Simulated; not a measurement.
# Ge2GdIr2, PBE: a self-consistent calculation at fixed positions

Program: an electronic-structure code (development build), plane waves with its own PAW datasets. The cell is a known structure type with other elements put in, then strained and with its atoms displaced. It was generated, and needn't be a real material.

## Input

Lengths are in Å, energies in eV and positions fractional. Keys for the starting density, mixing and convergence are left out.

```yaml
crystal:
  lattice:
    - [0.000228, 4.283057, -0.000653]
    - [4.285066, 0.000228, 5.0e-05]
    - [2.142588, 2.142419, -5.092791]
  atoms:
    - { symbol: Ge, position: [0.394212, 0.370838, 0.216162] }
    - { symbol: Ge, position: [0.598305, 0.636079, 0.719335] }
    - { symbol: Gd, position: [0.01287, 0.011503, 0.991777] }
    - { symbol: Ir, position: [0.814871, 0.205972, 0.495276] }
    - { symbol: Ir, position: [0.274544, 0.711022, 0.504314] }
kpoints:
  mp_grid: { grid: [5, 5, 4], shift: [0.0, 0.0, 0.5] }
magnetization:
  spin_polarized: false
scf:
  occupations: { method: fermi_dirac }
  lower_state_search: "off"
hamiltonian:
  pseudopotentials: { kind: paw }
  xc: pbe
basis:
  ecutwfc: 420
```

## Result

- Free energy: -41788.1892 eV per cell, -8357.6378 eV per atom (its zero depends on the PAW datasets)
- Energy extrapolated to zero smearing: -41787.7394 eV per cell
- Valence electrons: 80
- k-points at the start of the run: 50
- Spin: not polarised

Electrons near each atom are the smooth valence density's integral over a sphere (radii in Å: Ge 1.40, Gd 1.40, Ir 1.40). The spheres may overlap, only waves up to 11 Å⁻¹ are summed, and the values aren't ionic charges.

| Atom | Electrons |
|---|---|
| Ge 1 | 13.31 |
| Ge 2 | 13.82 |
| Gd 3 | 15.82 |
| Ir 4 | 16.08 |
| Ir 5 | 16.20 |

Long-wave Fourier components of the smooth valence density, as its integral over the cell times exp(-iG·r), in electrons:

| h k l | d, Å | Re | Im |
|---|---|---|---|
| 0 0 1 | 5.093 | -13.3 | 0.78 |
| 0 1 0 | 3.950 | -1.70 | -0.53 |
| 0 1 1 | 3.950 | -4.51 | -3.54 |
| 1 0 1 | 3.949 | -2.57 | -2.68 |
| 1 0 0 | 3.948 | -1.93 | -2.32 |
| 1 1 1 | 3.029 | 9.40 | 3.26 |
| 1 -1 0 | 3.029 | 12.6 | 11.2 |
| 0 1 -1 | 2.661 | 22.4 | -4.05 |
| 0 1 2 | 2.661 | 21.6 | 5.04 |
| 1 0 2 | 2.661 | 23.4 | 5.77 |
| 1 0 -1 | 2.660 | 17.1 | -2.37 |
| 1 1 2 | 2.604 | 24.9 | -1.34 |
| 1 -1 1 | 2.604 | 20.5 | -9.17 |
| 1 1 0 | 2.603 | 27.7 | -1.77 |

This state isn't known to be the ground state.
